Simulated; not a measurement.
# B2LuHg2Er, r2SCAN +U: a self-consistent calculation at fixed positions

Program: an electronic-structure code (development build), plane waves with its own PAW datasets. The cell is a stack of two films. It was generated, and needn't be a real material.

## Input

Lengths are in Å, energies in eV and positions fractional. Keys for the starting density, mixing and convergence are left out.

```yaml
crystal:
  lattice:
    - [3.375965, -0.046035, 0.108333]
    - [-0.051742, 4.077948, -0.090079]
    - [0.238802, -0.176664, 7.648839]
  atoms:
    - { symbol: B, position: [0.928483, 0.160771, 0.142689] }
    - { symbol: B, position: [0.881408, 0.650636, 0.005075] }
    - { symbol: Lu, position: [0.426435, 0.614683, 0.229394] }
    - { symbol: Hg, position: [0.268996, 0.18364, 0.852888] }
    - { symbol: Hg, position: [0.151228, 0.213105, 0.458162] }
    - { symbol: Er, position: [0.714046, 0.736829, 0.612507] }
kpoints:
  mp_grid: { grid: [5, 5, 3], shift: [0.5, 0.0, 0.0] }
magnetization:
  spin_polarized: false
scf:
  occupations: { method: gaussian, width: 0.1279 }
hamiltonian:
  pseudopotentials: { kind: paw }
  xc: r2scan
  hubbard:
    projectors: all-electron-ortho-atomic
    sites: [{ species: Er, l: f, u_eff: 3.38 }]
basis:
  ecutwfc: 500
```

## Result

- Free energy: -54804.7092 eV per cell, -9134.1182 eV per atom (its zero depends on the PAW datasets)
- Energy extrapolated to zero smearing: -54804.7005 eV per cell
- Valence electrons: 93
- k-points at the start of the run: 38
- Spin: not polarised

Electrons near each atom are the smooth valence density's integral over a sphere (radii in Å: B 1.15, Lu 1.40, Hg 1.40, Er 1.40). The spheres may overlap, only waves up to 11 Å⁻¹ are summed, and the values aren't ionic charges.

| Atom | Electrons |
|---|---|
| B 1 | 2.45 |
| B 2 | 2.49 |
| Lu 3 | 23.22 |
| Hg 4 | 18.69 |
| Hg 5 | 18.98 |
| Er 6 | 20.24 |

Eigenvalues of the Hubbard occupation matrices (for one spin):

- Er 6 4f: 0.00 0.96 0.98 0.98 0.99 0.99 1.00

Long-wave Fourier components of the smooth valence density, as its integral over the cell times exp(-iG·r), in electrons:

| h k l | d, Å | Re | Im |
|---|---|---|---|
| 0 0 1 | 7.632 | -14.8 | -2.12 |
| 0 1 0 | 4.074 | -6.84 | 1.35 |
| 0 0 2 | 3.816 | -6.04 | -1.77 |
| 0 1 -1 | 3.661 | -8.62 | -21.1 |
| 0 1 1 | 3.530 | 6.58 | 11.7 |
| 1 0 0 | 3.370 | -11.1 | -15.9 |
| 1 0 1 | 3.157 | -15.2 | 1.00 |
| 1 0 -1 | 3.014 | 3.25 | -17.2 |
| 0 1 -2 | 2.848 | -20.0 | -23.9 |
| 0 1 2 | 2.726 | 42.7 | -4.23 |
| 1 -1 0 | 2.628 | 39.1 | 15.0 |
| 1 0 2 | 2.608 | 45.9 | 12.3 |
| 1 1 0 | 2.567 | -15.0 | -19.5 |
| 1 -1 1 | 2.546 | 6.32 | 0.22 |

This state isn't known to be the ground state.
